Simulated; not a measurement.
# Nb2C2, PBE: a self-consistent calculation at fixed positions

Program: an electronic-structure code (development build), plane waves with its own PAW datasets. The cell is strained, with displaced atoms. It was generated, and needn't be a real material.

## Input

Lengths are in Å, energies in eV and positions fractional. Keys for the starting density, mixing and convergence are left out.

```yaml
crystal:
  lattice:
    - [-2.217623, -0.001281, 2.212448]
    - [2.214777, 0.006442, 2.209601]
    - [0.007723, 4.408723, 0.005162]
  atoms:
    - { symbol: Nb, position: [0.029859, 0.981468, 0.980021] }
    - { symbol: Nb, position: [0.54613, 0.500991, 0.532714] }
    - { symbol: C, position: [0.03187, 0.979424, 0.488968] }
    - { symbol: C, position: [0.498041, 0.475656, 0.996398] }
kpoints:
  mp_grid: { grid: [6, 6, 4], shift: [0.5, 0.0, 0.0] }
magnetization:
  spin_polarized: false
scf:
  occupations: { method: fermi_dirac }
  lower_state_search: "off"
hamiltonian:
  pseudopotentials: { kind: paw }
  xc: pbe
basis:
  ecutwfc: 420
```

## Result

- Free energy: -9608.0877 eV per cell, -2402.0219 eV per atom (its zero depends on the PAW datasets)
- Energy extrapolated to zero smearing: -9608.0674 eV per cell
- Valence electrons: 34
- k-points at the start of the run: 72
- Spin: not polarised

Electrons near each atom are the smooth valence density's integral over a sphere (radii in Å: Nb 1.40, C 1.06). The spheres may overlap, only waves up to 11 Å⁻¹ are summed, and the values aren't ionic charges.

| Atom | Electrons |
|---|---|
| Nb 1 | 11.87 |
| Nb 2 | 11.89 |
| C 3 | 4.06 |
| C 4 | 4.10 |

Long-wave Fourier components of the smooth valence density, as its integral over the cell times exp(-iG·r), in electrons:

| h k l | d, Å | Re | Im |
|---|---|---|---|
| 0 0 1 | 4.409 | 0.13 | 2.97 |
| 1 0 0 | 3.132 | 0.12 | 0.17 |
| 0 1 0 | 3.128 | -0.04 | 0.82 |
| 0 1 1 | 2.556 | 6.91 | -0.60 |
| 1 0 -1 | 2.554 | 6.91 | -1.64 |
| 1 0 1 | 2.553 | 6.45 | -2.82 |
| 0 1 -1 | 2.546 | 7.01 | 0.67 |
| 1 -1 0 | 2.216 | 11.6 | -3.30 |
| 1 1 0 | 2.211 | 11.7 | -1.45 |
| 0 0 2 | 2.204 | 11.3 | -0.38 |
| 1 -1 -1 | 1.983 | -0.25 | -0.99 |
| 1 1 1 | 1.978 | 0.43 | 2.20 |
| 1 -1 1 | 1.977 | 0.42 | 1.28 |
| 1 1 -1 | 1.974 | -0.06 | -0.09 |

This state isn't known to be the ground state.
